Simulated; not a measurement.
# Hf, r2SCAN: a self-consistent calculation at fixed positions

Program: an electronic-structure code (development build), plane waves with its own PAW datasets. The system is an isolated atom, molecule or cluster in a periodic box.

## Input

Lengths are in Å, energies in eV and positions fractional. Keys for the starting density, mixing and convergence are left out.

```yaml
crystal:
  lattice:
    - [8.943041, 0.0, 0.0]
    - [0.0, 8.943041, 0.0]
    - [0.0, 0.0, 8.943041]
  atoms:
    - { symbol: Hf, position: [0.5, 0.5, 0.5], spin: 2.0 }
kpoints:
  mp_grid: { grid: [1, 1, 1], shift: [0.0, 0.0, 0.0] }
magnetization:
  spin_polarized: true
scf:
  occupations: { method: fermi_dirac }
hamiltonian:
  pseudopotentials: { kind: paw }
  xc: r2scan
basis:
  ecutwfc: 500
```

## Result

- Free energy: -15726.7511 eV per cell, -15726.7511 eV per atom (its zero depends on the PAW datasets)
- Energy extrapolated to zero smearing: -15726.7494 eV per cell
- Valence electrons: 26
- k-points at the start of the run: 1
- Spin: collinear
- Total spin moment of the cell: about 2.0 μB

Electrons near each atom are the smooth valence density's integral over a sphere (radii in Å: Hf 1.40). The spheres may overlap, only waves up to 11 Å⁻¹ are summed, and the values aren't ionic charges. The spin moments are the program's own, from other spheres that don't overlap.

| Atom | Electrons | Spin moment, μB |
|---|---|---|
| Hf 1 | 23.69 | 2.00 |

Long-wave Fourier components of the smooth valence density, as its integral over the cell times exp(-iG·r), in electrons:

| h k l | d, Å | Re | Im |
|---|---|---|---|
| 0 0 1 | 8.943 | -24.5 | 0.00 |
| 0 1 0 | 8.943 | -24.5 | 0.00 |
| 1 0 0 | 8.943 | -24.5 | 0.00 |
| 0 1 1 | 6.324 | 23.2 | 0.00 |
| 0 1 -1 | 6.324 | 23.2 | 0.00 |
| 1 0 1 | 6.324 | 23.2 | 0.00 |
| 1 0 -1 | 6.324 | 23.2 | 0.00 |
| 1 1 0 | 6.324 | 23.2 | 0.00 |
| 1 -1 0 | 6.324 | 23.2 | 0.00 |
| 1 1 1 | 5.163 | -22.0 | 0.00 |
| 1 1 -1 | 5.163 | -22.0 | 0.00 |
| 1 -1 1 | 5.163 | -22.0 | 0.00 |
| 1 -1 -1 | 5.163 | -22.0 | 0.00 |
| 0 0 2 | 4.471 | 21.1 | 0.00 |

This state isn't known to be the ground state.
